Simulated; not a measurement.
# Sb4Tb2, PBE: a self-consistent calculation at fixed positions

Program: an electronic-structure code (development build), plane waves with its own PAW datasets. The cell is a known structure type with other elements put in, then strained and with its atoms displaced. It was generated, and needn't be a real material.

## Input

Lengths are in Å, energies in eV and positions fractional. Keys for the starting density, mixing and convergence are left out.

```yaml
crystal:
  lattice:
    - [4.15696, 0.005975, 0.036835]
    - [0.005975, 4.147901, -0.00263]
    - [0.077304, -0.005519, 8.684618]
  atoms:
    - { symbol: Sb, position: [0.986423, 0.93944, 0.995501] }
    - { symbol: Sb, position: [0.457166, 0.448529, 0.98959] }
    - { symbol: Sb, position: [0.501101, 0.072013, 0.658281] }
    - { symbol: Sb, position: [0.981694, 0.479784, 0.37962] }
    - { symbol: Tb, position: [0.503786, 0.038588, 0.273808] }
    - { symbol: Tb, position: [0.034041, 0.517575, 0.713879] }
kpoints:
  mp_grid: { grid: [4, 4, 2], shift: [0.0, 0.0, 0.0] }
magnetization:
  spin_polarized: false
scf:
  occupations: { method: fermi_dirac }
  lower_state_search: "off"
hamiltonian:
  pseudopotentials: { kind: paw }
  xc: pbe
basis:
  ecutwfc: 420
```

## Result

- Free energy: -45818.2496 eV per cell, -7636.3749 eV per atom (its zero depends on the PAW datasets)
- Energy extrapolated to zero smearing: -45817.5209 eV per cell
- Valence electrons: 98
- k-points at the start of the run: 20
- Spin: not polarised

Electrons near each atom are the smooth valence density's integral over a sphere (radii in Å: Sb 1.40, Tb 1.40). The spheres may overlap, only waves up to 11 Å⁻¹ are summed, and the values aren't ionic charges.

| Atom | Electrons |
|---|---|
| Sb 1 | 13.22 |
| Sb 2 | 13.24 |
| Sb 3 | 13.25 |
| Sb 4 | 13.23 |
| Tb 5 | 16.97 |
| Tb 6 | 17.12 |

Long-wave Fourier components of the smooth valence density, as its integral over the cell times exp(-iG·r), in electrons:

| h k l | d, Å | Re | Im |
|---|---|---|---|
| 0 0 1 | 8.684 | 3.40 | 3.17 |
| 0 0 2 | 4.342 | -8.58 | 0.94 |
| 1 0 0 | 4.157 | 0.05 | -3.35 |
| 0 1 0 | 4.148 | -1.66 | -7.56 |
| 1 0 1 | 3.775 | 1.59 | 7.76 |
| 0 1 -1 | 3.745 | 5.01 | 15.6 |
| 0 1 1 | 3.741 | 1.67 | -7.21 |
| 1 0 -1 | 3.723 | -6.55 | -12.1 |
| 1 0 2 | 3.029 | 3.54 | 8.46 |
| 0 1 -2 | 3.001 | -3.34 | 12.0 |
| 0 1 2 | 2.997 | -5.20 | -4.80 |
| 1 0 -2 | 2.976 | 7.17 | -7.52 |
| 1 1 0 | 2.940 | -23.0 | 17.3 |
| 1 -1 0 | 2.932 | -21.9 | -7.93 |

This state isn't known to be the ground state.
